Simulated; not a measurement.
# La2NiO3, HSE06: a self-consistent calculation at fixed positions

Program: an electronic-structure code (development build), plane waves with its own PAW datasets. The cell is a crystal's, with a point defect. It was generated, and needn't be a real material.

## Input

Lengths are in Å, energies in eV and positions fractional. Keys for the starting density, mixing and convergence are left out.

```yaml
crystal:
  lattice:
    - [-0.08784, 3.882206, -0.009439]
    - [3.789016, -0.08784, -0.005115]
    - [1.858956, 1.912626, -6.242489]
  atoms:
    - { symbol: La, position: [0.376362, 0.342702, 0.27401] }
    - { symbol: La, position: [0.644854, 0.648472, 0.713663] }
    - { symbol: Ni, position: [0.960484, 0.021535, 0.994012], spin: 2.0 }
    - { symbol: O, position: [0.532029, 0.10498, 0.994556] }
    - { symbol: O, position: [0.032512, 0.549069, 0.987804] }
    - { symbol: O, position: [0.808205, 0.767481, 0.352983] }
kpoints:
  mp_grid: { grid: [5, 5, 3], shift: [0, 0, 0] }
magnetization:
  spin_polarized: true
scf:
  occupations: { method: fermi_dirac }
hamiltonian:
  pseudopotentials: { kind: paw }
  xc: hse06
basis:
  ecutwfc: 420
```

## Result

- Free energy: -20053.8224 eV per cell, -3342.3037 eV per atom (its zero depends on the PAW datasets)
- Energy extrapolated to zero smearing: -20053.8152 eV per cell
- Valence electrons: 58
- k-points at the start of the run: 38
- Spin: collinear
- Total spin moment of the cell: about 2.0 μB

Electrons near each atom are the smooth valence density's integral over a sphere (radii in Å: La 1.40, Ni 1.38, O 0.95). The spheres may overlap, only waves up to 11 Å⁻¹ are summed, and the values aren't ionic charges. The spin moments are the program's own, from other spheres that don't overlap.

| Atom | Electrons | Spin moment, μB |
|---|---|---|
| La 1 | 8.20 | 0.03 |
| La 2 | 8.31 | 0.03 |
| Ni 3 | 18.64 | 1.37 |
| O 4 | 5.90 | 0.07 |
| O 5 | 5.79 | 0.08 |
| O 6 | 5.68 | 0.03 |

Long-wave Fourier components of the smooth valence density, as its integral over the cell times exp(-iG·r), in electrons:

| h k l | d, Å | Re | Im |
|---|---|---|---|
| 0 0 1 | 6.235 | 21.5 | -3.26 |
| 1 0 1 | 3.709 | 10.3 | 0.32 |
| 1 0 0 | 3.699 | 8.96 | 8.73 |
| 0 1 1 | 3.626 | 10.1 | -7.09 |
| 0 1 0 | 3.620 | 8.20 | 1.24 |
| 0 0 2 | 3.118 | 13.7 | 5.82 |
| 1 0 2 | 2.843 | 14.5 | 5.03 |
| 1 0 -1 | 2.829 | 14.6 | 0.63 |
| 0 1 2 | 2.803 | 13.9 | -2.64 |
| 0 1 -1 | 2.795 | 14.8 | -5.79 |
| 1 -1 0 | 2.774 | 15.2 | 0.74 |
| 1 1 1 | 2.650 | 16.2 | 8.61 |
| 1 -1 1 | 2.536 | -1.18 | 0.19 |
| 1 -1 -1 | 2.533 | 1.96 | 6.11 |

This state isn't known to be the ground state.
